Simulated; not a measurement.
# CsSi2Os2, r2SCAN: a self-consistent calculation at fixed positions

Program: an electronic-structure code (development build), plane waves with its own PAW datasets. The cell is a known structure type with other elements put in, at an estimated volume. It was generated, and needn't be a real material.

## Input

Lengths are in Å, energies in eV and positions fractional. Keys for the starting density, mixing and convergence are left out.

```yaml
crystal:
  lattice:
    - [0.0, 4.40243, 0.0]
    - [4.40243, 0.0, 0.0]
    - [2.201215, 2.201215, -5.229192]
  atoms:
    - { symbol: Cs, position: [0.0, 0.0, 0.0] }
    - { symbol: Si, position: [0.3697, 0.3697, 0.2606] }
    - { symbol: Si, position: [0.6303, 0.6303, 0.7394] }
    - { symbol: Os, position: [0.75, 0.25, 0.5] }
    - { symbol: Os, position: [0.25, 0.75, 0.5] }
kpoints:
  mp_grid: { grid: [5, 5, 4], shift: [0.0, 0.0, 0.5] }
magnetization:
  spin_polarized: false
scf:
  occupations: { method: fermi_dirac }
  lower_state_search: "off"
hamiltonian:
  pseudopotentials: { kind: paw }
  xc: r2scan
basis:
  ecutwfc: 500
```

## Result

- Free energy: -29757.5344 eV per cell, -5951.5069 eV per atom (its zero depends on the PAW datasets)
- Energy extrapolated to zero smearing: -29757.4772 eV per cell
- Valence electrons: 49
- k-points at the start of the run: 30
- Spin: not polarised

Electrons near each atom are the smooth valence density's integral over a sphere (radii in Å: Cs 1.40, Si 1.40, Os 1.40). The spheres may overlap, only waves up to 11 Å⁻¹ are summed, and the values aren't ionic charges.

| Atom | Electrons |
|---|---|
| Cs 1 | 6.80 |
| Si 2 | 3.54 |
| Si 3 | 3.54 |
| Os 4 | 14.79 |
| Os 5 | 14.79 |

Long-wave Fourier components of the smooth valence density, as its integral over the cell times exp(-iG·r), in electrons:

| h k l | d, Å | Re | Im |
|---|---|---|---|
| 0 0 1 | 5.229 | -20.6 | 0.00 |
| 0 1 0 | 4.058 | 2.09 | 0.00 |
| 0 1 1 | 4.058 | 2.09 | 0.00 |
| 1 0 0 | 4.058 | 2.09 | 0.00 |
| 1 0 1 | 4.058 | 2.09 | 0.00 |
| 1 1 1 | 3.113 | -13.4 | 0.00 |
| 1 -1 0 | 3.113 | -13.4 | 0.00 |
| 0 1 2 | 2.733 | 3.67 | 0.00 |
| 0 1 -1 | 2.733 | 3.67 | 0.00 |
| 1 0 2 | 2.733 | 3.67 | 0.00 |
| 1 0 -1 | 2.733 | 3.67 | 0.00 |
| 1 1 0 | 2.675 | 18.1 | 0.00 |
| 1 1 2 | 2.675 | 18.1 | 0.00 |
| 1 -1 1 | 2.675 | 18.1 | 0.00 |

This state isn't known to be the ground state.
